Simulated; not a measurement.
# Ir2Si6Y2, a composed functional: a self-consistent calculation at fixed positions

Program: an electronic-structure code (development build), plane waves with its own PAW datasets. The cell is a known structure type with other elements put in, at an estimated volume. It was generated, and needn't be a real material.

## Input

Lengths are in Å, energies in eV and positions fractional. Keys for the starting density, mixing and convergence are left out.

```yaml
crystal:
  lattice:
    - [-4.091276, 0.0, 0.0]
    - [0.0, -4.027, 0.0]
    - [0.0, 2.0135, 10.691393]
  atoms:
    - { symbol: Ir, position: [0.5, 0.6141, 0.2282] }
    - { symbol: Si, position: [0.0, 0.5621, 0.1242] }
    - { symbol: "Y", position: [0.0, 0.1664, 0.3328] }
    - { symbol: Si, position: [0.5, 0.0585, 0.117] }
    - { symbol: Si, position: [0.5, 0.2855, 0.571] }
    - { symbol: Ir, position: [0.5, 0.3935, 0.787] }
    - { symbol: Si, position: [0.5, 0.724, 0.448] }
    - { symbol: "Y", position: [0.0, 0.8275, 0.655] }
    - { symbol: Si, position: [0.0, 0.4457, 0.8914] }
    - { symbol: Si, position: [0.5, 0.9398, 0.8796] }
kpoints:
  mp_grid: { grid: [3, 3, 1], shift: [0, 0, 0] }
magnetization:
  spin_polarized: false
scf:
  occupations: { method: gaussian, width: 0.0251 }
hamiltonian:
  pseudopotentials: { kind: paw }
  xc:
    exchange: pbe
    correlation: pbe
    exx: { coeff: 0.153, omega: 0.232 }
basis:
  ecutwfc: 420
```

## Result

The hybrid ran on the mesh above. Its free energy and density were then corrected to a 5×5×2 mesh, by adding the change that a PBE run showed between the two meshes.

- Free energy: -35396.7673 eV per cell, -3539.6767 eV per atom (its zero depends on the PAW datasets)
- Valence electrons: 80
- k-points at the start of the run: 4
- Spin: not polarised

Electrons near each atom are the smooth valence density's integral over a sphere (radii in Å: Ir 1.40, Si 1.40, Y 1.40). The spheres may overlap, only waves up to 11 Å⁻¹ are summed, and the values aren't ionic charges.

| Atom | Electrons |
|---|---|
| Ir 1 | 16.61 |
| Si 2 | 3.71 |
| Y 3 | 8.91 |
| Si 4 | 3.64 |
| Si 5 | 3.72 |
| Ir 6 | 16.69 |
| Si 7 | 3.68 |
| Y 8 | 8.92 |
| Si 9 | 3.64 |
| Si 10 | 3.87 |

Long-wave Fourier components of the smooth valence density, as its integral over the cell times exp(-iG·r), in electrons:

| h k l | d, Å | Re | Im |
|---|---|---|---|
| 0 0 1 | 10.691 | -0.88 | -0.51 |
| 0 0 2 | 5.346 | -28.9 | 1.43 |
| 1 0 0 | 4.091 | -15.3 | 0.00 |
| 0 1 0 | 3.957 | -13.3 | 0.74 |
| 0 1 -1 | 3.957 | -13.3 | -0.73 |
| 1 0 1 | 3.821 | -8.15 | -0.43 |
| 1 0 -1 | 3.821 | -8.15 | 0.43 |
| 0 0 3 | 3.564 | -4.60 | 3.66 |
| 0 1 1 | 3.506 | 0.48 | -1.56 |
| 0 1 -2 | 3.506 | 0.47 | 1.56 |
| 1 0 2 | 3.249 | 13.2 | -2.15 |
| 1 0 -2 | 3.249 | 13.2 | 2.15 |
| 0 1 2 | 2.932 | 22.4 | -1.46 |
| 0 1 -3 | 2.932 | 22.4 | 1.45 |

This state isn't known to be the ground state.
